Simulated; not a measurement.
# Ca2Sr2C2O6, a composed functional: a self-consistent calculation at fixed positions

Program: an electronic-structure code (development build), plane waves with its own PAW datasets. The cell is a known structure type with other elements put in, then strained and with its atoms displaced. It was generated, and needn't be a real material.

## Input

Lengths are in Å, energies in eV and positions fractional. Keys for the starting density, mixing and convergence are left out.

```yaml
crystal:
  lattice:
    - [5.081613, -0.004907, 0.056418]
    - [-2.545056, 4.409964, -0.059241]
    - [0.136454, -0.086666, 12.624665]
  atoms:
    - { symbol: Ca, position: [0.313094, 0.636191, 0.30264] }
    - { symbol: Ca, position: [0.660268, 0.326351, 0.809264] }
    - { symbol: Sr, position: [0.326153, 0.666002, 0.001069] }
    - { symbol: Sr, position: [0.655692, 0.316613, 0.496977] }
    - { symbol: C, position: [0.997877, 0.006579, 0.427161] }
    - { symbol: C, position: [0.002927, 0.018638, 0.918417] }
    - { symbol: O, position: [0.125626, 0.852418, 0.420824] }
    - { symbol: O, position: [0.27346, 0.127985, 0.920929] }
    - { symbol: O, position: [0.13677, 0.276112, 0.41988] }
    - { symbol: O, position: [0.863775, 0.148564, 0.928749] }
    - { symbol: O, position: [0.726409, 0.873342, 0.426808] }
    - { symbol: O, position: [0.851044, 0.722384, 0.925935] }
kpoints:
  mp_grid: { grid: [4, 4, 2], shift: [0.0, 0.0, 0.5] }
magnetization:
  spin_polarized: false
scf:
  occupations: { method: gaussian, width: 0.0531 }
  lower_state_search: "off"
hamiltonian:
  pseudopotentials: { kind: paw }
  xc: { exchange: r2scan, correlation: pbesol }
basis:
  ecutwfc: 500
```

## Result

- Free energy: -14703.9376 eV per cell, -1225.3281 eV per atom (its zero depends on the PAW datasets)
- Energy extrapolated to zero smearing: -14703.9376 eV per cell
- Valence electrons: 84
- k-points at the start of the run: 16
- Spin: not polarised

Electrons near each atom are the smooth valence density's integral over a sphere (radii in Å: Ca 1.40, Sr 1.40, C 1.06, O 0.95). The spheres may overlap, only waves up to 11 Å⁻¹ are summed, and the values aren't ionic charges.

| Atom | Electrons |
|---|---|
| Ca 1 | 8.41 |
| Ca 2 | 8.46 |
| Sr 3 | 7.96 |
| Sr 4 | 7.96 |
| C 5 | 6.99 |
| C 6 | 6.71 |
| O 7 | 6.11 |
| O 8 | 6.19 |
| O 9 | 6.21 |
| O 10 | 6.19 |
| O 11 | 6.19 |
| O 12 | 6.02 |

Long-wave Fourier components of the smooth valence density, as its integral over the cell times exp(-iG·r), in electrons:

| h k l | d, Å | Re | Im |
|---|---|---|---|
| 0 0 1 | 12.621 | 0.41 | -0.46 |
| 0 0 2 | 6.311 | 26.2 | 43.8 |
| 0 1 0 | 4.407 | 3.41 | -1.70 |
| 1 -1 0 | 4.405 | 3.28 | 0.79 |
| 1 0 0 | 4.399 | 4.48 | -0.41 |
| 0 0 3 | 4.207 | -0.08 | 0.17 |
| 1 -1 1 | 4.193 | 13.6 | 1.15 |
| 0 1 -1 | 4.179 | -13.6 | 0.54 |
| 1 0 1 | 4.169 | -14.1 | -2.88 |
| 0 1 1 | 4.143 | 12.5 | 3.32 |
| 1 0 -1 | 4.138 | 13.5 | -0.30 |
| 1 -1 -1 | 4.126 | -14.3 | 1.28 |
| 1 -1 2 | 3.657 | 7.87 | 9.11 |
| 0 1 -2 | 3.637 | 7.99 | -8.24 |

This state isn't known to be the ground state.
